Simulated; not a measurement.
# Rb4Mn2Na2O8, r2SCAN: a self-consistent calculation at fixed positions

Program: an electronic-structure code (development build), plane waves with its own PAW datasets. The cell matches entry 2206577 of the Crystallography Open Database, at 0.973 times its volume per atom.

## Input

Lengths are in Å, energies in eV and positions fractional. Keys for the starting density, mixing and convergence are left out.

```yaml
crystal:
  lattice:
    - [5.853793, 0.0, 0.0]
    - [0.0, 5.927414, 0.0]
    - [-0.305155, 0.0, 7.871706]
  atoms:
    - { symbol: Rb, position: [0.29985, 0.25, 0.50484] }
    - { symbol: Rb, position: [0.70015, 0.75, 0.49516] }
    - { symbol: Rb, position: [0.85438, 0.25, 0.82005] }
    - { symbol: Rb, position: [0.14562, 0.75, 0.17995] }
    - { symbol: Mn, position: [0.78706, 0.25, 0.25549] }
    - { symbol: Mn, position: [0.21294, 0.75, 0.74451] }
    - { symbol: Na, position: [0.3668, 0.25, 0.0259] }
    - { symbol: Na, position: [0.6332, 0.75, 0.9741] }
    - { symbol: O, position: [0.7983, 0.25, 0.4681] }
    - { symbol: O, position: [0.2017, 0.75, 0.5319] }
    - { symbol: O, position: [0.0524, 0.25, 0.1793] }
    - { symbol: O, position: [0.9476, 0.75, 0.8207] }
    - { symbol: O, position: [0.6402, 0.0223, 0.1813] }
    - { symbol: O, position: [0.3598, 0.5223, 0.8187] }
    - { symbol: O, position: [0.3598, 0.9777, 0.8187] }
    - { symbol: O, position: [0.6402, 0.4777, 0.1813] }
kpoints:
  mp_grid: { grid: [3, 3, 3], shift: [0.0, 0.5, 0.5] }
magnetization:
  spin_polarized: false
scf:
  occupations: { method: fermi_dirac }
  lower_state_search: "off"
hamiltonian:
  pseudopotentials: { kind: paw }
  xc: r2scan
basis:
  ecutwfc: 500
```

## Result

- Free energy: -28453.3077 eV per cell, -1778.3317 eV per atom (its zero depends on the PAW datasets)
- Energy extrapolated to zero smearing: -28453.0553 eV per cell
- Valence electrons: 132
- k-points at the start of the run: 10
- Spin: not polarised

Electrons near each atom are the smooth valence density's integral over a sphere (radii in Å: Rb 1.40, Mn 1.40, Na 1.40, O 0.95). The spheres may overlap, only waves up to 11 Å⁻¹ are summed, and the values aren't ionic charges.

| Atom | Electrons |
|---|---|
| Rb 1 | 7.49 |
| Rb 2 | 7.49 |
| Rb 3 | 7.48 |
| Rb 4 | 7.48 |
| Mn 5 | 17.42 |
| Mn 6 | 17.42 |
| Na 7 | 8.49 |
| Na 8 | 8.49 |
| O 9 | 5.71 |
| O 10 | 5.71 |
| O 11 | 5.72 |
| O 12 | 5.72 |
| O 13 | 5.71 |
| O 14 | 5.71 |
| O 15 | 5.71 |
| O 16 | 5.71 |

Long-wave Fourier components of the smooth valence density, as its integral over the cell times exp(-iG·r), in electrons:

| h k l | d, Å | Re | Im |
|---|---|---|---|
| 0 0 1 | 7.872 | 10.1 | 0.00 |
| 1 0 0 | 5.849 | -0.81 | 0.00 |
| 1 0 -1 | 4.785 | -35.9 | 0.00 |
| 0 1 1 | 4.735 | -30.6 | 0.00 |
| 0 1 -1 | 4.735 | 30.6 | 0.00 |
| 1 0 1 | 4.610 | 20.0 | 0.00 |
| 1 1 0 | 4.163 | 19.1 | 0.00 |
| 1 -1 0 | 4.163 | -19.1 | 0.00 |
| 0 0 2 | 3.936 | -15.8 | 0.00 |
| 1 1 -1 | 3.723 | -2.12 | 0.00 |
| 1 -1 -1 | 3.723 | 2.12 | 0.00 |
| 1 1 1 | 3.639 | -13.6 | 0.00 |
| 1 -1 1 | 3.639 | 13.6 | 0.00 |
| 1 0 -2 | 3.326 | -9.69 | 0.00 |

This state isn't known to be the ground state.
